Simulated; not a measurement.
# PdF6Dy2, r2SCAN: a self-consistent calculation at fixed positions

Program: an electronic-structure code (development build), plane waves with its own PAW datasets. The cell is a known structure type with other elements put in, at an estimated volume. It was generated, and needn't be a real material.

## Input

Lengths are in Å, energies in eV and positions fractional. Keys for the starting density, mixing and convergence are left out.

```yaml
crystal:
  lattice:
    - [0.0, 4.039227, 4.039227]
    - [4.039227, 0.0, 4.039227]
    - [4.039227, 4.039227, 0.0]
  atoms:
    - { symbol: Pd, position: [0.0, 0.0, 0.0] }
    - { symbol: F, position: [0.79, 0.21, 0.21] }
    - { symbol: F, position: [0.21, 0.79, 0.21] }
    - { symbol: F, position: [0.21, 0.79, 0.79] }
    - { symbol: F, position: [0.79, 0.21, 0.79] }
    - { symbol: F, position: [0.21, 0.21, 0.79] }
    - { symbol: F, position: [0.79, 0.79, 0.21] }
    - { symbol: Dy, position: [0.25, 0.25, 0.25] }
    - { symbol: Dy, position: [0.75, 0.75, 0.75] }
kpoints:
  mp_grid: { grid: [4, 4, 4], shift: [0.0, 0.0, 0.0] }
magnetization:
  spin_polarized: false
scf:
  occupations: { method: fermi_dirac }
  lower_state_search: standard
hamiltonian:
  pseudopotentials: { kind: paw }
  xc: r2scan
basis:
  ecutwfc: 500
```

## Result

- Free energy: -33064.9721 eV per cell, -3673.8858 eV per atom (its zero depends on the PAW datasets)
- Energy extrapolated to zero smearing: -33064.5311 eV per cell
- Valence electrons: 100
- k-points at the start of the run: 36 (the crystal's symmetry wasn't imposed)
- Spin: not polarised

Electrons near each atom are the smooth valence density's integral over a sphere (radii in Å: Pd 1.40, F 0.96, Dy 1.40). The spheres may overlap, only waves up to 11 Å⁻¹ are summed, and the values aren't ionic charges.

| Atom | Electrons |
|---|---|
| Pd 1 | 21.98 |
| F 2 | 6.93 |
| F 3 | 6.93 |
| F 4 | 6.93 |
| F 5 | 6.93 |
| F 6 | 6.93 |
| F 7 | 6.93 |
| Dy 8 | 17.84 |
| Dy 9 | 17.84 |

Long-wave Fourier components of the smooth valence density, as its integral over the cell times exp(-iG·r), in electrons:

| h k l | d, Å | Re | Im |
|---|---|---|---|
| 0 0 1 | 4.664 | 23.9 | 0.00 |
| 0 1 0 | 4.664 | 23.9 | 0.00 |
| 1 0 0 | 4.664 | 23.9 | 0.00 |
| 1 1 1 | 4.664 | 23.9 | 0.00 |
| 0 1 1 | 4.039 | -2.57 | 0.00 |
| 1 0 1 | 4.039 | -2.57 | 0.00 |
| 1 1 0 | 4.039 | -2.57 | 0.00 |
| 0 1 -1 | 2.856 | 27.8 | 0.00 |
| 1 0 -1 | 2.856 | 27.8 | 0.00 |
| 1 1 2 | 2.856 | 27.8 | 0.00 |
| 1 2 1 | 2.856 | 27.8 | 0.00 |
| 1 -1 0 | 2.856 | 27.8 | 0.00 |
| 2 1 1 | 2.856 | 27.8 | 0.00 |
| 0 1 2 | 2.436 | 7.73 | 0.00 |

This state isn't known to be the ground state.
